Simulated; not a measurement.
# P2Ni2Y, BLYP: a self-consistent calculation at fixed positions

Program: an electronic-structure code (development build), plane waves with its own PAW datasets. The cell is strained, with displaced atoms. It was generated, and needn't be a real material.

## Input

Lengths are in Å, energies in eV and positions fractional. Keys for the starting density, mixing and convergence are left out.

```yaml
crystal:
  lattice:
    - [-0.019961, 3.706389, 0.011163]
    - [3.754609, -0.019961, 0.013554]
    - [1.850936, 1.829716, -4.475467]
  atoms:
    - { symbol: P, position: [0.359627, 0.331672, 0.267068] }
    - { symbol: P, position: [0.63842, 0.632578, 0.775044] }
    - { symbol: Ni, position: [0.736726, 0.258575, 0.50161] }
    - { symbol: Ni, position: [0.202702, 0.754419, 0.538211] }
    - { symbol: "Y", position: [0.974331, 0.070245, 0.033743] }
kpoints:
  mp_grid: { grid: [5, 5, 4], shift: [0.5, 0.0, 0.5] }
magnetization:
  spin_polarized: false
scf:
  occupations: { method: fermi_dirac, width: 0.0123 }
  lower_state_search: "off"
hamiltonian:
  pseudopotentials: { kind: paw }
  xc: blyp
basis:
  ecutwfc: 420
```

## Result

- Free energy: -17079.1478 eV per cell, -3415.8296 eV per atom (its zero depends on the PAW datasets)
- Energy extrapolated to zero smearing: -17079.1475 eV per cell
- Valence electrons: 57
- k-points at the start of the run: 50
- Spin: not polarised

Electrons near each atom are the smooth valence density's integral over a sphere (radii in Å: P 1.39, Ni 1.38, Y 1.40). The spheres may overlap, only waves up to 11 Å⁻¹ are summed, and the values aren't ionic charges.

| Atom | Electrons |
|---|---|
| P 1 | 5.76 |
| P 2 | 5.68 |
| Ni 3 | 18.63 |
| Ni 4 | 18.73 |
| Y 5 | 9.31 |

Long-wave Fourier components of the smooth valence density, as its integral over the cell times exp(-iG·r), in electrons:

| h k l | d, Å | Re | Im |
|---|---|---|---|
| 0 0 1 | 4.488 | -23.4 | 2.27 |
| 0 1 0 | 3.473 | 2.48 | -3.02 |
| 0 1 1 | 3.455 | -1.95 | -3.26 |
| 1 0 0 | 3.433 | 6.15 | 1.57 |
| 1 0 1 | 3.418 | 2.74 | 0.17 |
| 1 -1 0 | 2.652 | -18.5 | -3.64 |
| 1 1 1 | 2.623 | -19.1 | -2.79 |
| 0 1 -1 | 2.348 | 8.17 | -0.25 |
| 1 0 -1 | 2.335 | -0.17 | -0.09 |
| 0 1 2 | 2.332 | 8.26 | -4.44 |
| 1 0 2 | 2.321 | 1.67 | -1.05 |
| 1 -1 1 | 2.284 | 26.4 | 3.88 |
| 1 -1 -1 | 2.282 | 24.0 | 10.6 |
| 1 1 0 | 2.274 | 25.9 | 2.42 |

This state isn't known to be the ground state.
